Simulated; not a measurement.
# YRbSe2, a composed functional: a self-consistent calculation at fixed positions

Program: an electronic-structure code (development build), plane waves with its own PAW datasets. The cell is a known structure type with other elements put in, at an estimated volume, with no exact symmetry. It was generated, and needn't be a real material.

## Input

Lengths are in Å, energies in eV and positions fractional. Keys for the starting density, mixing and convergence are left out.

```yaml
crystal:
  lattice:
    - [4.1583584, 0.05004848, -0.01182631]
    - [-2.03583597, 3.7006945, -0.03784561]
    - [-2.08698074, 1.12182107, 7.95968231]
  atoms:
    - { symbol: "Y", position: [0.506118, 0.501204, 0.49662] }
    - { symbol: Rb, position: [0.984412, 0.979114, 0.987553] }
    - { symbol: Se, position: [0.2251, 0.732227, 0.692181] }
    - { symbol: Se, position: [0.77854, 0.246467, 0.306368] }
kpoints:
  mp_grid: { grid: [5, 5, 3], shift: [0.5, 0.0, 0.5] }
magnetization:
  spin_polarized: false
scf:
  occupations: { method: fermi_dirac, width: 0.0974 }
  lower_state_search: "off"
hamiltonian:
  pseudopotentials: { kind: paw }
  xc: { exchange: rpw86, correlation: pbe }
basis:
  ecutwfc: 420
```

## Result

- Free energy: -18203.2496 eV per cell, -4550.8124 eV per atom (its zero depends on the PAW datasets)
- Energy extrapolated to zero smearing: -18203.2496 eV per cell
- Valence electrons: 52
- k-points at the start of the run: 38
- Spin: not polarised

Electrons near each atom are the smooth valence density's integral over a sphere (radii in Å: Y 1.40, Rb 1.40, Se 1.40). The spheres may overlap, only waves up to 11 Å⁻¹ are summed, and the values aren't ionic charges.

| Atom | Electrons |
|---|---|
| Y 1 | 8.80 |
| Rb 2 | 7.45 |
| Se 3 | 15.14 |
| Se 4 | 15.13 |

Long-wave Fourier components of the smooth valence density, as its integral over the cell times exp(-iG·r), in electrons:

| h k l | d, Å | Re | Im |
|---|---|---|---|
| 0 0 1 | 7.967 | -12.4 | 0.36 |
| 0 0 2 | 3.983 | -7.08 | 0.97 |
| 0 1 0 | 3.693 | -2.31 | 0.67 |
| 1 0 0 | 3.616 | 2.96 | 0.69 |
| 1 -1 -1 | 3.551 | 4.54 | -0.71 |
| 0 1 1 | 3.532 | -11.1 | -0.47 |
| 1 0 -1 | 3.522 | -12.6 | 0.11 |
| 1 -1 0 | 3.449 | -12.7 | 1.51 |
| 0 1 -1 | 3.195 | 31.8 | 1.44 |
| 1 0 1 | 3.103 | 29.1 | 0.53 |
| 1 -1 -2 | 3.071 | 27.9 | -2.80 |
| 1 0 -2 | 2.933 | 10.2 | -0.04 |
| 0 1 2 | 2.905 | 13.6 | 2.08 |
| 1 -1 1 | 2.882 | 8.80 | -0.52 |

This state isn't known to be the ground state.
